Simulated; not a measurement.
# Cl2B2S2, PBE: a self-consistent calculation at fixed positions

Program: an electronic-structure code (development build), plane waves with its own PAW datasets. The cell is a known structure type with other elements put in, then strained and with its atoms displaced. It was generated, and needn't be a real material.

## Input

Lengths are in Å, energies in eV and positions fractional. Keys for the starting density, mixing and convergence are left out.

```yaml
crystal:
  lattice:
    - [3.822363, 0.000518, -0.004039]
    - [1.910116, -7.840347, 0.017621]
    - [0.00385, 0.009097, -3.664651]
  atoms:
    - { symbol: Cl, position: [0.289105, 0.412577, 0.761524] }
    - { symbol: Cl, position: [0.691416, 0.584964, 0.238781] }
    - { symbol: B, position: [0.450271, 0.081776, 0.717249] }
    - { symbol: B, position: [0.539092, 0.902053, 0.245783] }
    - { symbol: S, position: [0.11015, 0.798737, 0.756698] }
    - { symbol: S, position: [0.878596, 0.195958, 0.251311] }
kpoints:
  mp_grid: { grid: [5, 3, 5], shift: [0.0, 0.0, 0.0] }
magnetization:
  spin_polarized: false
scf:
  occupations: { method: cold, width: 0.0205 }
  lower_state_search: "off"
hamiltonian:
  pseudopotentials: { kind: paw }
  xc: pbe
total_charge: 1
basis:
  ecutwfc: 420
```

## Result

- Free energy: -4269.5897 eV per cell, -711.5983 eV per atom (its zero depends on the PAW datasets)
- Energy extrapolated to zero smearing: -4269.5895 eV per cell
- Valence electrons: 31
- k-points at the start of the run: 38
- Spin: not polarised

Electrons near each atom are the smooth valence density's integral over a sphere (radii in Å: Cl 1.28, B 1.15, S 1.32). The spheres may overlap, only waves up to 11 Å⁻¹ are summed, and the values aren't ionic charges.

| Atom | Electrons |
|---|---|
| Cl 1 | 5.85 |
| Cl 2 | 5.87 |
| B 3 | 1.89 |
| B 4 | 1.90 |
| S 5 | 4.67 |
| S 6 | 4.66 |

Long-wave Fourier components of the smooth valence density, as its integral over the cell times exp(-iG·r), in electrons:

| h k l | d, Å | Re | Im |
|---|---|---|---|
| 0 1 0 | 7.840 | -3.16 | 0.19 |
| 0 2 0 | 3.920 | 0.12 | 0.03 |
| 1 0 0 | 3.714 | -0.63 | -0.09 |
| 1 1 0 | 3.713 | 0.79 | -0.09 |
| 0 0 1 | 3.665 | 0.43 | -0.04 |
| 0 1 -1 | 3.326 | -0.60 | 0.31 |
| 0 1 1 | 3.314 | -0.71 | 0.26 |
| 1 -1 0 | 3.086 | 1.72 | 0.28 |
| 1 2 0 | 3.085 | 2.44 | 0.10 |
| 0 2 -1 | 2.684 | 5.93 | 0.26 |
| 0 2 1 | 2.671 | -5.86 | 0.23 |
| 0 3 0 | 2.614 | -2.84 | -0.15 |
| 1 0 1 | 2.613 | 8.00 | 0.42 |
| 1 1 1 | 2.610 | -7.28 | -0.46 |

This state isn't known to be the ground state.
